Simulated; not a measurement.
# Ta4Se8Ga, revPBE: a self-consistent calculation at fixed positions

Program: an electronic-structure code (development build), plane waves with its own PAW datasets. The cell is strained, with displaced atoms. It was generated, and needn't be a real material.

## Input

Lengths are in Å, energies in eV and positions fractional. Keys for the starting density, mixing and convergence are left out.

```yaml
crystal:
  lattice:
    - [0.080556, 5.008934, 5.11234]
    - [5.016334, 0.044227, 5.148668]
    - [4.983007, 5.011935, 0.077554]
  atoms:
    - { symbol: Ta, position: [0.620574, 0.584676, 0.602233] }
    - { symbol: Ta, position: [0.215939, 0.641371, 0.580062] }
    - { symbol: Ta, position: [0.616908, 0.610315, 0.197841] }
    - { symbol: Ta, position: [0.607291, 0.183995, 0.622533] }
    - { symbol: Se, position: [0.876469, 0.825027, 0.895354] }
    - { symbol: Se, position: [0.418434, 0.863162, 0.852225] }
    - { symbol: Se, position: [0.840974, 0.905213, 0.398423] }
    - { symbol: Se, position: [0.857205, 0.3981, 0.896595] }
    - { symbol: Se, position: [0.413558, 0.323634, 0.375043] }
    - { symbol: Se, position: [0.933868, 0.337334, 0.388419] }
    - { symbol: Se, position: [0.310366, 0.412767, 0.904325] }
    - { symbol: Se, position: [0.36129, 0.914319, 0.361453] }
    - { symbol: Ga, position: [0.98698, 0.004757, 0.003491] }
kpoints:
  mp_grid: { grid: [3, 3, 3], shift: [0.5, 0.5, 0.0] }
magnetization:
  spin_polarized: false
scf:
  occupations: { method: gaussian, width: 0.1393 }
  lower_state_search: "off"
hamiltonian:
  pseudopotentials: { kind: paw }
  xc: revpbe
basis:
  ecutwfc: 420
```

## Result

- Free energy: -87342.5206 eV per cell, -6718.6554 eV per atom (its zero depends on the PAW datasets)
- Energy extrapolated to zero smearing: -87342.4904 eV per cell
- Valence electrons: 193
- k-points at the start of the run: 14
- Spin: not polarised

Electrons near each atom are the smooth valence density's integral over a sphere (radii in Å: Ta 1.40, Se 1.40, Ga 1.40). The spheres may overlap, only waves up to 11 Å⁻¹ are summed, and the values aren't ionic charges.

| Atom | Electrons |
|---|---|
| Ta 1 | 11.58 |
| Ta 2 | 11.89 |
| Ta 3 | 11.67 |
| Ta 4 | 11.62 |
| Se 5 | 15.42 |
| Se 6 | 15.24 |
| Se 7 | 15.34 |
| Se 8 | 15.29 |
| Se 9 | 15.39 |
| Se 10 | 15.42 |
| Se 11 | 15.54 |
| Se 12 | 15.71 |
| Ga 13 | 12.40 |

Long-wave Fourier components of the smooth valence density, as its integral over the cell times exp(-iG·r), in electrons:

| h k l | d, Å | Re | Im |
|---|---|---|---|
| 1 1 1 | 5.865 | -14.4 | -5.58 |
| 0 1 0 | 5.796 | -5.91 | 8.23 |
| 0 0 1 | 5.747 | -9.18 | 6.60 |
| 1 0 0 | 5.741 | -9.45 | 11.8 |
| 1 1 0 | 5.091 | 9.19 | -1.86 |
| 1 0 1 | 4.988 | 20.2 | 0.77 |
| 0 1 1 | 4.958 | -4.23 | 0.25 |
| 1 2 1 | 3.593 | 14.5 | -15.2 |
| 2 1 1 | 3.577 | 15.7 | 16.6 |
| 0 1 -1 | 3.549 | 9.10 | 13.8 |
| 1 1 2 | 3.533 | 12.7 | -3.26 |
| 1 0 -1 | 3.512 | 16.7 | 1.72 |
| 1 -1 0 | 3.500 | 9.20 | 4.59 |
| 2 2 1 | 3.086 | 17.8 | -12.0 |

This state isn't known to be the ground state.
